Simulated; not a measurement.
# Pr2Cs2Cd2Se6, PBE: a self-consistent calculation at fixed positions

Program: an electronic-structure code (development build), plane waves with its own PAW datasets. The cell matches entry 4313790 of the Crystallography Open Database, at 0.976 times its volume per atom.

## Input

Lengths are in Å, energies in eV and positions fractional. Keys for the starting density, mixing and convergence are left out.

```yaml
crystal:
  lattice:
    - [4.320496, 0.0, 0.0]
    - [2.160248, -7.810043, 0.0]
    - [0.0, 0.0, -11.25654]
  atoms:
    - { symbol: Pr, position: [0.0, 0.0, 0.0] }
    - { symbol: Pr, position: [0.0, 0.0, 0.5] }
    - { symbol: Cs, position: [0.74229, 0.51542, 0.75] }
    - { symbol: Cs, position: [0.25771, 0.48458, 0.25] }
    - { symbol: Cd, position: [0.46007, 0.07986, 0.75] }
    - { symbol: Cd, position: [0.53993, 0.92014, 0.25] }
    - { symbol: Se, position: [0.06055, 0.8789, 0.75] }
    - { symbol: Se, position: [0.93945, 0.1211, 0.25] }
    - { symbol: Se, position: [0.37708, 0.24584, 0.94766] }
    - { symbol: Se, position: [0.62292, 0.75416, 0.44766] }
    - { symbol: Se, position: [0.62292, 0.75416, 0.05234] }
    - { symbol: Se, position: [0.37708, 0.24584, 0.55234] }
kpoints:
  mp_grid: { grid: [4, 3, 2], shift: [0.5, 0.0, 0.5] }
magnetization:
  spin_polarized: false
scf:
  occupations: { method: fermi_dirac }
  lower_state_search: "off"
hamiltonian:
  pseudopotentials: { kind: paw }
  xc: pbe
basis:
  ecutwfc: 420
```

## Result

- Free energy: -74549.0988 eV per cell, -6212.4249 eV per atom (its zero depends on the PAW datasets)
- Energy extrapolated to zero smearing: -74548.5692 eV per cell
- Valence electrons: 180
- k-points at the start of the run: 6
- Spin: not polarised

Electrons near each atom are the smooth valence density's integral over a sphere (radii in Å: Pr 1.40, Cs 1.40, Cd 1.40, Se 1.40). The spheres may overlap, only waves up to 11 Å⁻¹ are summed, and the values aren't ionic charges.

| Atom | Electrons |
|---|---|
| Pr 1 | 10.39 |
| Pr 2 | 10.39 |
| Cs 3 | 6.71 |
| Cs 4 | 6.71 |
| Cd 5 | 18.87 |
| Cd 6 | 18.87 |
| Se 7 | 15.11 |
| Se 8 | 15.11 |
| Se 9 | 15.08 |
| Se 10 | 15.08 |
| Se 11 | 15.08 |
| Se 12 | 15.08 |

Long-wave Fourier components of the smooth valence density, as its integral over the cell times exp(-iG·r), in electrons:

| h k l | d, Å | Re | Im |
|---|---|---|---|
| 0 1 0 | 7.810 | 63.6 | 0.00 |
| 0 1 1 | 6.417 | 14.8 | 0.00 |
| 0 1 -1 | 6.417 | -14.8 | 0.00 |
| 0 0 2 | 5.628 | -11.2 | 0.00 |
| 0 1 2 | 4.566 | -19.3 | 0.00 |
| 0 1 -2 | 4.566 | -19.3 | 0.00 |
| 1 0 0 | 4.164 | -28.5 | 0.00 |
| 1 1 0 | 4.164 | -28.5 | 0.00 |
| 1 0 1 | 3.905 | 19.4 | 0.00 |
| 1 0 -1 | 3.905 | -19.4 | 0.00 |
| 1 1 1 | 3.905 | -19.4 | 0.00 |
| 1 1 -1 | 3.905 | 19.4 | 0.00 |
| 0 2 0 | 3.905 | -8.49 | 0.00 |
| 0 2 1 | 3.689 | 3.35 | 0.00 |

This state isn't known to be the ground state.
